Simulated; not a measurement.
# KNi2In9, r2SCAN +U: a self-consistent calculation at fixed positions

Program: an electronic-structure code (development build), plane waves with its own PAW datasets. The cell is disordered. It was generated, and needn't be a real material.

## Input

Lengths are in Å, energies in eV and positions fractional. Keys for the starting density, mixing and convergence are left out.

```yaml
crystal:
  lattice:
    - [5.625074, -0.9459, -0.128363]
    - [0.893254, 7.574054, 1.443069]
    - [-0.019864, -0.538542, 7.018864]
  atoms:
    - { symbol: K, position: [0.630098, 0.900454, 0.513969] }
    - { symbol: Ni, position: [0.886711, 0.915227, 0.099227] }
    - { symbol: Ni, position: [0.138383, 0.066036, 0.415297] }
    - { symbol: In, position: [0.292325, 0.35693, 0.172732] }
    - { symbol: In, position: [0.191754, 0.689116, 0.308404] }
    - { symbol: In, position: [0.473837, 0.679158, 0.955829] }
    - { symbol: In, position: [0.464617, 0.350577, 0.783244] }
    - { symbol: In, position: [0.243794, 0.998636, 0.825124] }
    - { symbol: In, position: [0.77065, 0.499277, 0.472048] }
    - { symbol: In, position: [0.777377, 0.242351, 0.201487] }
    - { symbol: In, position: [0.962643, 0.672212, 0.830786] }
    - { symbol: In, position: [0.9607, 0.298154, 0.812282] }
kpoints:
  mp_grid: { grid: [3, 3, 3], shift: [0.5, 0.5, 0.0] }
magnetization:
  spin_polarized: false
scf:
  occupations: { method: fermi_dirac }
  lower_state_search: "off"
hamiltonian:
  pseudopotentials: { kind: paw }
  xc: r2scan
  hubbard:
    projectors: all-electron-ortho-atomic
    sites: [{ species: Ni, l: d, u_eff: 1.56 }]
basis:
  ecutwfc: 500
```

## Result

- Free energy: -63734.5998 eV per cell, -5311.2166 eV per atom (its zero depends on the PAW datasets)
- Energy extrapolated to zero smearing: -63734.4908 eV per cell
- Valence electrons: 162
- k-points at the start of the run: 14
- Spin: not polarised

Electrons near each atom are the smooth valence density's integral over a sphere (radii in Å: K 1.40, Ni 1.38, In 1.40). The spheres may overlap, only waves up to 11 Å⁻¹ are summed, and the values aren't ionic charges.

| Atom | Electrons |
|---|---|
| K 1 | 7.91 |
| Ni 2 | 17.24 |
| Ni 3 | 17.20 |
| In 4 | 11.48 |
| In 5 | 11.42 |
| In 6 | 11.50 |
| In 7 | 11.52 |
| In 8 | 11.47 |
| In 9 | 11.47 |
| In 10 | 11.45 |
| In 11 | 11.46 |
| In 12 | 11.55 |

Eigenvalues of the Hubbard occupation matrices (for one spin):

- Ni 2 3d: 0.87 0.88 0.90 0.94 0.94
- Ni 3 3d: 0.85 0.89 0.91 0.94 0.95

Long-wave Fourier components of the smooth valence density, as its integral over the cell times exp(-iG·r), in electrons:

| h k l | d, Å | Re | Im |
|---|---|---|---|
| 0 1 0 | 7.704 | 4.87 | -3.25 |
| 0 0 1 | 6.996 | 13.4 | -6.44 |
| 1 0 0 | 5.697 | 22.8 | -5.52 |
| 0 1 1 | 5.488 | -3.06 | -3.78 |
| 0 1 -1 | 4.917 | -2.40 | 15.5 |
| 1 -1 0 | 4.698 | 20.1 | -9.34 |
| 1 1 0 | 4.472 | 16.0 | -6.65 |
| 1 0 -1 | 4.433 | -1.26 | 11.6 |
| 1 0 1 | 4.403 | -0.15 | -8.15 |
| 1 -1 -1 | 4.038 | -5.65 | 19.6 |
| 1 1 1 | 3.872 | 22.9 | 7.18 |
| 0 2 0 | 3.852 | -1.00 | 8.99 |
| 1 -1 1 | 3.775 | 20.9 | 9.92 |
| 1 1 -1 | 3.672 | -6.77 | 38.0 |

This state isn't known to be the ground state.
